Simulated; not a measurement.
# Ba2Au2Sb2, HSE06: a self-consistent calculation at fixed positions

Program: an electronic-structure code (development build), plane waves with its own PAW datasets. The cell is strained, with displaced atoms. It was generated, and needn't be a real material.

## Input

Lengths are in Å, energies in eV and positions fractional. Keys for the starting density, mixing and convergence are left out.

```yaml
crystal:
  lattice:
    - [2.514342, 4.169831, 0.077814]
    - [-2.415014, 4.112484, 0.066975]
    - [0.021257, 0.163935, 9.556665]
  atoms:
    - { symbol: Ba, position: [0.991158, 0.009682, 0.003635] }
    - { symbol: Ba, position: [0.979393, 0.102279, 0.498688] }
    - { symbol: Au, position: [0.356538, 0.286061, 0.279275] }
    - { symbol: Au, position: [0.651592, 0.670991, 0.75747] }
    - { symbol: Sb, position: [0.33273, 0.296354, 0.74729] }
    - { symbol: Sb, position: [0.655894, 0.666312, 0.27048] }
kpoints:
  mp_grid: { grid: [3, 3, 1], shift: [0, 0, 0] }
magnetization:
  spin_polarized: false
scf:
  occupations: { method: fermi_dirac }
hamiltonian:
  pseudopotentials: { kind: paw }
  xc: hse06
basis:
  ecutwfc: 420
```

## Result

The hybrid ran on the mesh above. Its free energy and density were then corrected to a 4×4×2 mesh, by adding the change that a PBE run showed between the two meshes.

- Free energy: -51196.0863 eV per cell, -8532.6811 eV per atom (its zero depends on the PAW datasets)
- Valence electrons: 88
- k-points at the start of the run: 5
- Spin: not polarised

Electrons near each atom are the smooth valence density's integral over a sphere (radii in Å: Ba 1.40, Au 1.40, Sb 1.40). The spheres may overlap, only waves up to 11 Å⁻¹ are summed, and the values aren't ionic charges.

| Atom | Electrons |
|---|---|
| Ba 1 | 7.31 |
| Ba 2 | 7.38 |
| Au 3 | 17.90 |
| Au 4 | 17.87 |
| Sb 5 | 13.18 |
| Sb 6 | 13.21 |

Long-wave Fourier components of the smooth valence density, as the integral over the cell of the density times exp(-iG·r), in electrons:

| h k l | d, Å | Re | Im |
|---|---|---|---|
| 0 0 1 | 9.552 | -4.55 | 0.15 |
| 0 0 2 | 4.776 | -41.2 | 9.55 |
| 1 0 0 | 4.279 | -18.8 | 1.07 |
| 0 1 0 | 4.191 | -9.41 | -6.08 |
| 1 1 0 | 4.138 | -18.1 | -6.38 |
| 1 0 1 | 3.936 | -2.12 | 2.11 |
| 1 0 -1 | 3.875 | 6.28 | 0.34 |
| 0 1 1 | 3.858 | -4.50 | 3.30 |
| 1 1 1 | 3.846 | 8.73 | 0.50 |
| 0 1 -1 | 3.818 | 8.37 | 6.21 |
| 1 1 -1 | 3.750 | -3.44 | 1.23 |
| 1 0 2 | 3.221 | 32.1 | -4.43 |
| 0 0 3 | 3.184 | 8.64 | -2.73 |
| 1 1 2 | 3.183 | 30.0 | -2.68 |

This state isn't known to be the ground state.
